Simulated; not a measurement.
# Cd8, LDA: a self-consistent calculation at fixed positions

Program: an electronic-structure code (development build), plane waves with its own PAW datasets. The cell is disordered. It was generated, and needn't be a real material.

## Input

Lengths are in Å, energies in eV and positions fractional. Keys for the starting density, mixing and convergence are left out.

```yaml
crystal:
  lattice:
    - [6.926015, 0.415857, 0.243032]
    - [0.745837, 5.414133, 0.760625]
    - [0.083633, -0.317817, 6.00695]
  atoms:
    - { symbol: Cd, position: [0.958315, 0.317222, 0.600138] }
    - { symbol: Cd, position: [0.047337, 0.899658, 0.979272] }
    - { symbol: Cd, position: [0.45822, 0.678697, 0.142311] }
    - { symbol: Cd, position: [0.511082, 0.367419, 0.601302] }
    - { symbol: Cd, position: [0.713509, 0.790062, 0.73442] }
    - { symbol: Cd, position: [0.310062, 0.919199, 0.560849] }
    - { symbol: Cd, position: [0.62835, 0.142719, 0.107246] }
    - { symbol: Cd, position: [0.152934, 0.354437, 0.13543] }
kpoints:
  mp_grid: { grid: [3, 4, 3], shift: [0.0, 0.0, 0.5] }
magnetization:
  spin_polarized: false
scf:
  occupations: { method: fermi_dirac }
  lower_state_search: "off"
hamiltonian:
  pseudopotentials: { kind: paw }
  xc: lda
basis:
  ecutwfc: 420
```

## Result

- Free energy: -64940.8056 eV per cell, -8117.6007 eV per atom (its zero depends on the PAW datasets)
- Energy extrapolated to zero smearing: -64940.7428 eV per cell
- Valence electrons: 160
- k-points at the start of the run: 19
- Spin: not polarised

Electrons near each atom are the smooth valence density's integral over a sphere (radii in Å: Cd 1.40). The spheres may overlap, only waves up to 11 Å⁻¹ are summed, and the values aren't ionic charges.

| Atom | Electrons |
|---|---|
| Cd 1 | 18.65 |
| Cd 2 | 18.69 |
| Cd 3 | 18.70 |
| Cd 4 | 18.65 |
| Cd 5 | 18.68 |
| Cd 6 | 18.68 |
| Cd 7 | 18.66 |
| Cd 8 | 18.64 |

Long-wave Fourier components of the smooth valence density, as its integral over the cell times exp(-iG·r), in electrons:

| h k l | d, Å | Re | Im |
|---|---|---|---|
| 1 0 0 | 6.802 | -13.8 | -5.07 |
| 0 0 1 | 5.990 | 7.51 | 9.37 |
| 0 1 0 | 5.391 | 7.44 | -4.86 |
| 1 1 0 | 4.695 | 7.06 | -11.0 |
| 1 0 1 | 4.561 | -9.61 | 9.33 |
| 1 0 -1 | 4.432 | 28.0 | -6.82 |
| 0 1 1 | 4.177 | 0.44 | 20.0 |
| 1 -1 0 | 3.873 | 2.92 | 13.4 |
| 1 1 1 | 3.868 | 13.2 | 23.0 |
| 0 1 -1 | 3.856 | 19.8 | 5.53 |
| 1 1 -1 | 3.544 | -3.30 | 31.8 |
| 2 0 0 | 3.401 | 22.4 | -20.2 |
| 1 -1 -1 | 3.315 | -7.82 | 0.16 |
| 1 -1 1 | 3.193 | 29.2 | 25.8 |

This state isn't known to be the ground state.
